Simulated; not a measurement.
# Ag4In2Li2, revPBE: a self-consistent calculation at fixed positions

Program: an electronic-structure code (development build), plane waves with its own PAW datasets. The cell is strained, with displaced atoms. It was generated, and needn't be a real material.

## Input

Lengths are in Å, energies in eV and positions fractional. Keys for the starting density, mixing and convergence are left out.

```yaml
crystal:
  lattice:
    - [-3.489092, 0.036265, 3.405386]
    - [3.371296, 0.119299, 3.28759]
    - [0.083034, 6.796042, 0.155563]
  atoms:
    - { symbol: Ag, position: [0.019111, 0.427682, 0.307905] }
    - { symbol: Ag, position: [0.482892, 0.978525, 0.79765] }
    - { symbol: Ag, position: [0.990592, 0.444944, 0.790343] }
    - { symbol: Ag, position: [0.43089, 0.002485, 0.235129] }
    - { symbol: In, position: [0.991339, 0.925786, 0.039743] }
    - { symbol: In, position: [0.546362, 0.602662, 0.519241] }
    - { symbol: Li, position: [0.953777, 0.976235, 0.525233] }
    - { symbol: Li, position: [0.521365, 0.499612, 0.986241] }
kpoints:
  mp_grid: { grid: [4, 4, 3], shift: [0.5, 0.0, 0.5] }
magnetization:
  spin_polarized: false
scf:
  occupations: { method: gaussian, width: 0.0788 }
  lower_state_search: "off"
hamiltonian:
  pseudopotentials: { kind: paw }
  xc: revpbe
basis:
  ecutwfc: 420
```

## Result

- Free energy: -42003.8293 eV per cell, -5250.4787 eV per atom (its zero depends on the PAW datasets)
- Energy extrapolated to zero smearing: -42003.8252 eV per cell
- Valence electrons: 108
- k-points at the start of the run: 24
- Spin: not polarised

Electrons near each atom are the smooth valence density's integral over a sphere (radii in Å: Ag 1.40, In 1.40, Li 1.40). The spheres may overlap, only waves up to 11 Å⁻¹ are summed, and the values aren't ionic charges.

| Atom | Electrons |
|---|---|
| Ag 1 | 18.01 |
| Ag 2 | 18.06 |
| Ag 3 | 18.00 |
| Ag 4 | 18.10 |
| In 5 | 11.51 |
| In 6 | 11.48 |
| Li 7 | 2.72 |
| Li 8 | 2.73 |

Long-wave Fourier components of the smooth valence density, as the integral over the cell of the density times exp(-iG·r), in electrons:

| h k l | d, Å | Re | Im |
|---|---|---|---|
| 0 0 1 | 6.789 | 4.68 | -0.92 |
| 1 0 0 | 4.873 | 1.79 | -4.96 |
| 0 1 0 | 4.703 | 3.33 | 0.49 |
| 1 0 1 | 3.989 | -1.07 | -6.05 |
| 0 1 1 | 3.961 | 15.0 | -4.72 |
| 1 0 -1 | 3.929 | 14.0 | 0.68 |
| 0 1 -1 | 3.778 | 20.5 | 4.30 |
| 1 -1 0 | 3.428 | -31.5 | 5.35 |
| 0 0 2 | 3.394 | -27.7 | 14.7 |
| 1 1 0 | 3.342 | -35.1 | -20.6 |
| 1 -1 -1 | 3.092 | -0.41 | -5.13 |
| 1 1 1 | 3.056 | -0.98 | 6.62 |
| 1 -1 1 | 3.029 | -8.35 | -11.1 |
| 1 1 -1 | 2.945 | -1.51 | 8.32 |

This state isn't known to be the ground state.
